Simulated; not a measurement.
# PF2Fe, PBE +U: a self-consistent calculation at fixed positions

Program: an electronic-structure code (development build), plane waves with its own PAW datasets. The cell is a known structure type with other elements put in, then strained and with its atoms displaced. It was generated, and needn't be a real material.

## Input

Lengths are in Å, energies in eV and positions fractional. Keys for the starting density, mixing and convergence are left out.

```yaml
crystal:
  lattice:
    - [3.095388, 0.060233, -0.039755]
    - [-1.495531, 2.585719, -0.03007]
    - [-1.611366, 0.724228, 6.39104]
  atoms:
    - { symbol: P, position: [0.970427, 0.998179, 0.997389] }
    - { symbol: F, position: [0.053932, 0.844009, 0.31185] }
    - { symbol: F, position: [0.887666, 0.120037, 0.658112] }
    - { symbol: Fe, position: [0.541747, 0.568727, 0.49584] }
kpoints:
  mp_grid: { grid: [7, 7, 3], shift: [0.5, 0.5, 0.0] }
magnetization:
  spin_polarized: true
scf:
  occupations: { method: fermi_dirac }
hamiltonian:
  pseudopotentials: { kind: paw }
  xc: pbe
  hubbard:
    projectors: all-electron-ortho-atomic
    sites: [{ species: Fe, l: d, u_eff: 1.05 }]
basis:
  ecutwfc: 420
```

## Result

- Free energy: -6849.2102 eV per cell, -1712.3026 eV per atom (its zero depends on the PAW datasets)
- Energy extrapolated to zero smearing: -6849.1819 eV per cell
- Valence electrons: 35
- k-points at the start of the run: 74
- Spin: collinear
- Total spin moment of the cell: about 3.5 μB

Electrons near each atom are the smooth valence density's integral over a sphere (radii in Å: P 1.39, F 0.96, Fe 1.40). The spheres may overlap, only waves up to 11 Å⁻¹ are summed, and the values aren't ionic charges. The spin moments are the program's own, from other spheres that don't overlap.

| Atom | Electrons | Spin moment, μB |
|---|---|---|
| P 1 | 4.07 | 0.00 |
| F 2 | 6.74 | 0.06 |
| F 3 | 6.77 | 0.08 |
| Fe 4 | 15.78 | 2.91 |

Eigenvalues of the Hubbard occupation matrices (spin up; spin down):

- Fe 4 3d: 0.98 0.99 0.99 1.00 1.00; 0.06 0.07 0.09 0.45 0.93

Long-wave Fourier components of the smooth valence density, as its integral over the cell times exp(-iG·r), in electrons:

| h k l | d, Å | Re | Im |
|---|---|---|---|
| 0 0 1 | 6.383 | -16.7 | -0.88 |
| 0 0 2 | 3.192 | 7.65 | -0.48 |
| 1 0 0 | 2.666 | -0.61 | 4.59 |
| 1 0 -1 | 2.634 | 11.6 | -2.81 |
| 0 1 0 | 2.602 | -2.06 | 5.11 |
| 1 -1 -1 | 2.594 | -1.50 | -1.54 |
| 1 -1 0 | 2.523 | 12.7 | 2.03 |
| 0 1 1 | 2.498 | 13.8 | -3.24 |
| 0 1 -1 | 2.330 | 0.43 | -4.48 |
| 1 0 1 | 2.317 | 2.69 | -4.27 |
| 1 -1 -2 | 2.299 | 1.97 | 2.19 |
| 1 0 -2 | 2.255 | -16.4 | 3.06 |
| 1 -1 1 | 2.159 | -16.5 | -3.01 |
| 0 0 3 | 2.128 | -0.24 | 1.71 |

This state isn't known to be the ground state.
